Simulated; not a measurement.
# K8P6, a composed functional: a self-consistent calculation at fixed positions

Program: an electronic-structure code (development build), plane waves with its own PAW datasets. The cell matches entry 1539579 of the Crystallography Open Database, at 0.965 times its volume per atom.

## Input

Lengths are in Å, energies in eV and positions fractional. Keys for the starting density, mixing and convergence are left out.

```yaml
crystal:
  lattice:
    - [2.49437549, 5.53169386, 0.0]
    - [2.49437549, -5.53169386, 0.0]
    - [0.0, 0.0, -14.61153681]
  atoms:
    - { symbol: K, position: [0.4805, 0.5195, 0.75] }
    - { symbol: K, position: [0.5195, 0.4805, 0.25] }
    - { symbol: K, position: [0.1922, 0.8078, 0.61037] }
    - { symbol: K, position: [0.8078, 0.1922, 0.11037] }
    - { symbol: K, position: [0.8078, 0.1922, 0.38963] }
    - { symbol: K, position: [0.1922, 0.8078, 0.88963] }
    - { symbol: P, position: [0.8847, 0.1153, 0.87657] }
    - { symbol: P, position: [0.1153, 0.8847, 0.37657] }
    - { symbol: P, position: [0.1153, 0.8847, 0.12343] }
    - { symbol: P, position: [0.8847, 0.1153, 0.62343] }
    - { symbol: K, position: [0.5, 0.5, 0.5] }
    - { symbol: K, position: [0.5, 0.5, 0.0] }
    - { symbol: P, position: [0.7844, 0.2156, 0.75] }
    - { symbol: P, position: [0.2156, 0.7844, 0.25] }
kpoints:
  mp_grid: { grid: [4, 4, 2], shift: [0.0, 0.0, 0.5] }
magnetization:
  spin_polarized: false
scf:
  occupations: { method: methfessel_paxton, width: 0.0455 }
  lower_state_search: "off"
hamiltonian:
  pseudopotentials: { kind: paw }
  xc: { exchange: { rpbe: 0.65, slater: 0.35 }, correlation: lda }
basis:
  ecutwfc: 420
```

## Result

- Free energy: -16865.3996 eV per cell, -1204.6714 eV per atom (its zero depends on the PAW datasets)
- Energy extrapolated to zero smearing: -16865.4001 eV per cell
- Valence electrons: 102
- k-points at the start of the run: 7
- Spin: not polarised

Electrons near each atom are the smooth valence density's integral over a sphere (radii in Å: K 1.40, P 1.39). The spheres may overlap, only waves up to 11 Å⁻¹ are summed, and the values aren't ionic charges.

| Atom | Electrons |
|---|---|
| K 1 | 7.89 |
| K 2 | 7.89 |
| K 3 | 7.87 |
| K 4 | 7.87 |
| K 5 | 7.87 |
| K 6 | 7.87 |
| P 7 | 4.57 |
| P 8 | 4.57 |
| P 9 | 4.57 |
| P 10 | 4.57 |
| K 11 | 7.86 |
| K 12 | 7.86 |
| P 13 | 4.75 |
| P 14 | 4.75 |

Long-wave Fourier components of the smooth valence density, as its integral over the cell times exp(-iG·r), in electrons:

| h k l | d, Å | Re | Im |
|---|---|---|---|
| 0 0 2 | 7.306 | -2.53 | 0.00 |
| 1 -1 0 | 5.532 | 1.84 | 0.00 |
| 1 -1 1 | 5.173 | -4.94 | 0.00 |
| 1 -1 -1 | 5.173 | 4.94 | 0.00 |
| 0 1 0 | 4.548 | -5.38 | 0.00 |
| 1 0 0 | 4.548 | -5.38 | 0.00 |
| 1 -1 2 | 4.410 | 2.42 | 0.00 |
| 1 -1 -2 | 4.410 | 2.42 | 0.00 |
| 0 1 1 | 4.342 | -5.06 | 0.00 |
| 0 1 -1 | 4.342 | 5.06 | 0.00 |
| 1 0 1 | 4.342 | 5.06 | 0.00 |
| 1 0 -1 | 4.342 | -5.06 | 0.00 |
| 0 1 2 | 3.861 | 0.68 | 0.00 |
| 0 1 -2 | 3.861 | 0.68 | 0.00 |

This state isn't known to be the ground state.
